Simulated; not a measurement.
# Yb2In2, PBE: a self-consistent calculation at fixed positions

Program: an electronic-structure code (development build), plane waves with its own PAW datasets. The cell is disordered. It was generated, and needn't be a real material.

## Input

Lengths are in Å, energies in eV and positions fractional. Keys for the starting density, mixing and convergence are left out.

```yaml
crystal:
  lattice:
    - [5.215221, 0.541309, 0.39819]
    - [0.46021, 3.927731, -0.457056]
    - [-0.703999, -1.005085, 5.911249]
  atoms:
    - { symbol: Yb, position: [0.48261, 0.903142, 0.590229] }
    - { symbol: Yb, position: [0.353994, 0.254124, 0.142051] }
    - { symbol: In, position: [0.85324, 0.412365, 0.842292] }
    - { symbol: In, position: [0.947391, 0.955381, 0.329347] }
kpoints:
  mp_grid: { grid: [4, 5, 3], shift: [0.0, 0.0, 0.0] }
magnetization:
  spin_polarized: false
scf:
  occupations: { method: fermi_dirac }
  lower_state_search: "off"
hamiltonian:
  pseudopotentials: { kind: paw }
  xc: pbe
basis:
  ecutwfc: 420
```

## Result

- Free energy: -38785.9774 eV per cell, -9696.4944 eV per atom (its zero depends on the PAW datasets)
- Energy extrapolated to zero smearing: -38785.8753 eV per cell
- Valence electrons: 74
- k-points at the start of the run: 31
- Spin: not polarised

Electrons near each atom are the smooth valence density's integral over a sphere (radii in Å: Yb 1.40, In 1.40). The spheres may overlap, only waves up to 11 Å⁻¹ are summed, and the values aren't ionic charges.

| Atom | Electrons |
|---|---|
| Yb 1 | 22.08 |
| Yb 2 | 22.07 |
| In 3 | 11.45 |
| In 4 | 11.53 |

Long-wave Fourier components of the smooth valence density, as the integral over the cell of the density times exp(-iG·r), in electrons:

| h k l | d, Å | Re | Im |
|---|---|---|---|
| 0 0 1 | 5.777 | -3.82 | -5.60 |
| 1 0 0 | 5.144 | -16.6 | -6.75 |
| 1 0 1 | 3.845 | -6.51 | -9.10 |
| 1 0 -1 | 3.839 | 21.3 | -0.91 |
| 0 1 0 | 3.733 | 15.6 | -10.0 |
| 0 1 -1 | 3.644 | -7.38 | -18.4 |
| 1 1 0 | 3.356 | -20.7 | -3.97 |
| 1 1 -1 | 3.289 | -26.5 | 12.7 |
| 0 0 2 | 2.889 | -3.55 | -17.4 |
| 0 1 1 | 2.794 | -30.0 | -24.2 |
| 1 -1 0 | 2.770 | -0.67 | -3.89 |
| 1 -1 1 | 2.734 | 3.92 | -41.9 |
| 0 1 -2 | 2.684 | 9.54 | 18.1 |
| 1 1 1 | 2.626 | 20.8 | 6.71 |

This state isn't known to be the ground state.
